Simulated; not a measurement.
# I6Rb2Pt, r2SCAN: a self-consistent calculation at fixed positions

Program: an electronic-structure code (development build), plane waves with its own PAW datasets. The cell is a known structure type with other elements put in, then strained and with its atoms displaced. It was generated, and needn't be a real material.

## Input

Lengths are in Å, energies in eV and positions fractional. Keys for the starting density, mixing and convergence are left out.

```yaml
crystal:
  lattice:
    - [0.079201, 5.656218, 5.673194]
    - [5.897459, -0.031077, 5.783472]
    - [5.738951, 5.607988, 0.127432]
  atoms:
    - { symbol: I, position: [0.242664, 0.247379, 0.755747] }
    - { symbol: I, position: [0.767652, 0.755699, 0.247399] }
    - { symbol: I, position: [0.747598, 0.239872, 0.251185] }
    - { symbol: I, position: [0.237939, 0.757142, 0.758851] }
    - { symbol: I, position: [0.238943, 0.762365, 0.246285] }
    - { symbol: I, position: [0.765416, 0.236848, 0.750615] }
    - { symbol: Rb, position: [0.249334, 0.255444, 0.243106] }
    - { symbol: Rb, position: [0.746453, 0.755039, 0.754368] }
    - { symbol: Pt, position: [0.00268, 0.005282, 0.99357] }
kpoints:
  mp_grid: { grid: [3, 3, 3], shift: [0.5, 0.5, 0.5] }
magnetization:
  spin_polarized: false
scf:
  occupations: { method: fermi_dirac, width: 0.0503 }
  lower_state_search: "off"
hamiltonian:
  pseudopotentials: { kind: paw }
  xc: r2scan
basis:
  ecutwfc: 500
```

## Result

- Free energy: -64268.9934 eV per cell, -7140.9993 eV per atom (its zero depends on the PAW datasets)
- Energy extrapolated to zero smearing: -64268.9930 eV per cell
- Valence electrons: 138
- k-points at the start of the run: 14
- Spin: not polarised

Electrons near each atom are the smooth valence density's integral over a sphere (radii in Å: I 1.40, Rb 1.40, Pt 1.40). The spheres may overlap, only waves up to 11 Å⁻¹ are summed, and the values aren't ionic charges.

| Atom | Electrons |
|---|---|
| I 1 | 15.08 |
| I 2 | 15.07 |
| I 3 | 15.05 |
| I 4 | 15.06 |
| I 5 | 15.07 |
| I 6 | 15.08 |
| Rb 7 | 7.44 |
| Rb 8 | 7.44 |
| Pt 9 | 16.81 |

Long-wave Fourier components of the smooth valence density, as the integral over the cell of the density times exp(-iG·r), in electrons:

| h k l | d, Å | Re | Im |
|---|---|---|---|
| 0 1 0 | 6.690 | 20.9 | -0.51 |
| 1 1 1 | 6.643 | 20.0 | -0.25 |
| 1 0 0 | 6.522 | 21.6 | -0.34 |
| 0 0 1 | 6.449 | 18.3 | 0.60 |
| 0 1 1 | 5.774 | 30.5 | 0.89 |
| 1 1 0 | 5.661 | 30.4 | 1.96 |
| 1 0 1 | 5.647 | 30.4 | -0.63 |
| 1 2 1 | 4.129 | -0.39 | -0.34 |
| 1 -1 0 | 4.066 | -0.28 | -0.32 |
| 1 1 2 | 4.010 | -0.75 | -1.15 |
| 2 1 1 | 4.005 | -0.27 | 3.81 |
| 0 1 -1 | 3.991 | -0.68 | -0.26 |
| 1 0 -1 | 3.961 | -0.59 | -2.63 |
| 0 2 1 | 3.522 | 12.9 | -0.24 |

This state isn't known to be the ground state.
